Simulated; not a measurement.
# PdCoO2Br, r2SCAN: a self-consistent calculation at fixed positions

Program: an electronic-structure code (development build), plane waves with its own PAW datasets. The cell is a crystal's, with a point defect. It was generated, and needn't be a real material.

## Input

Lengths are in Å, energies in eV and positions fractional. Keys for the starting density, mixing and convergence are left out.

```yaml
crystal:
  lattice:
    - [1.707142, 2.940031, 0.011607]
    - [-1.731868, 2.954307, 0.003376]
    - [0.025484, -1.946658, 7.200816]
  atoms:
    - { symbol: Pd, position: [0.06448, 0.948379, 0.987792] }
    - { symbol: Co, position: [0.465393, 0.545864, 0.498999] }
    - { symbol: O, position: [0.107552, 0.13202, 0.305775] }
    - { symbol: O, position: [0.836141, 0.857981, 0.624836] }
    - { symbol: Br, position: [0.932129, 0.62573, 0.291305] }
kpoints:
  mp_grid: { grid: [6, 6, 3], shift: [0.0, 0.5, 0.0] }
magnetization:
  spin_polarized: false
scf:
  occupations: { method: fermi_dirac }
  lower_state_search: "off"
hamiltonian:
  pseudopotentials: { kind: paw }
  xc: r2scan
basis:
  ecutwfc: 500
```

## Result

- Free energy: -16035.0054 eV per cell, -3207.0011 eV per atom (its zero depends on the PAW datasets)
- Energy extrapolated to zero smearing: -16034.9053 eV per cell
- Valence electrons: 54
- k-points at the start of the run: 54
- Spin: not polarised

Electrons near each atom are the smooth valence density's integral over a sphere (radii in Å: Pd 1.40, Co 1.39, O 0.95, Br 1.40). The spheres may overlap, only waves up to 11 Å⁻¹ are summed, and the values aren't ionic charges.

| Atom | Electrons |
|---|---|
| Pd 1 | 16.95 |
| Co 2 | 16.82 |
| O 3 | 6.08 |
| O 4 | 5.49 |
| Br 5 | 8.05 |

Long-wave Fourier components of the smooth valence density, as its integral over the cell times exp(-iG·r), in electrons:

| h k l | d, Å | Re | Im |
|---|---|---|---|
| 0 0 1 | 7.206 | -6.92 | -5.71 |
| 0 0 2 | 3.603 | 19.9 | 2.17 |
| 0 1 0 | 2.953 | 2.86 | 9.42 |
| 1 0 0 | 2.935 | 6.37 | -5.23 |
| 1 1 -1 | 2.918 | 6.49 | -3.47 |
| 0 1 -1 | 2.875 | 23.7 | -3.51 |
| 1 0 -1 | 2.850 | 22.8 | -0.83 |
| 1 1 0 | 2.847 | 19.8 | -1.03 |
| 0 1 1 | 2.609 | 14.9 | -0.21 |
| 1 0 1 | 2.603 | 14.1 | -5.60 |
| 1 1 -2 | 2.582 | 17.0 | -1.58 |
| 0 1 -2 | 2.456 | -6.07 | 7.43 |
| 1 1 1 | 2.441 | -5.69 | -0.41 |
| 1 0 -2 | 2.435 | -10.6 | -6.74 |

This state isn't known to be the ground state.
